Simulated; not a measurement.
# Lu, PBEsol: a self-consistent calculation at fixed positions

Program: an electronic-structure code (development build), plane waves with its own PAW datasets. The cell is a known structure type with other elements put in, at an estimated volume. It was generated, and needn't be a real material.

## Input

Lengths are in Å, energies in eV and positions fractional. Keys for the starting density, mixing and convergence are left out.

```yaml
crystal:
  lattice:
    - [0.0, 2.400415, 2.400415]
    - [2.400415, 0.0, 2.400415]
    - [2.400415, 2.400415, 0.0]
  atoms:
    - { symbol: Lu, position: [0.0, 0.0, 0.0] }
kpoints:
  mp_grid: { grid: [6, 6, 6], shift: [0.0, 0.0, 0.0] }
magnetization:
  spin_polarized: false
scf:
  occupations: { method: fermi_dirac, width: 0.0555 }
  lower_state_search: "off"
hamiltonian:
  pseudopotentials: { kind: paw }
  xc: pbesol
basis:
  ecutwfc: 420
```

## Result

- Free energy: -14611.4669 eV per cell, -14611.4669 eV per atom (its zero depends on the PAW datasets)
- Energy extrapolated to zero smearing: -14611.4582 eV per cell
- Valence electrons: 25
- k-points at the start of the run: 16
- Spin: not polarised

Electrons near each atom are the smooth valence density's integral over a sphere (radii in Å: Lu 1.40). The spheres may overlap, only waves up to 11 Å⁻¹ are summed, and the values aren't ionic charges.

| Atom | Electrons |
|---|---|
| Lu 1 | 22.91 |

Long-wave Fourier components of the smooth valence density, as its integral over the cell times exp(-iG·r), in electrons:

| h k l | d, Å | Re | Im |
|---|---|---|---|
| 0 0 1 | 2.772 | 16.3 | 0.00 |
| 0 1 0 | 2.772 | 16.3 | 0.00 |
| 1 0 0 | 2.772 | 16.3 | 0.00 |
| 1 1 1 | 2.772 | 16.3 | 0.00 |
| 0 1 1 | 2.400 | 14.8 | 0.00 |
| 1 0 1 | 2.400 | 14.8 | 0.00 |
| 1 1 0 | 2.400 | 14.8 | 0.00 |
| 0 1 -1 | 1.697 | 10.4 | 0.00 |
| 1 0 -1 | 1.697 | 10.4 | 0.00 |
| 1 1 2 | 1.697 | 10.4 | 0.00 |
| 1 2 1 | 1.697 | 10.4 | 0.00 |
| 1 -1 0 | 1.697 | 10.4 | 0.00 |
| 2 1 1 | 1.697 | 10.4 | 0.00 |
| 0 1 2 | 1.448 | 8.03 | 0.00 |

This state isn't known to be the ground state.
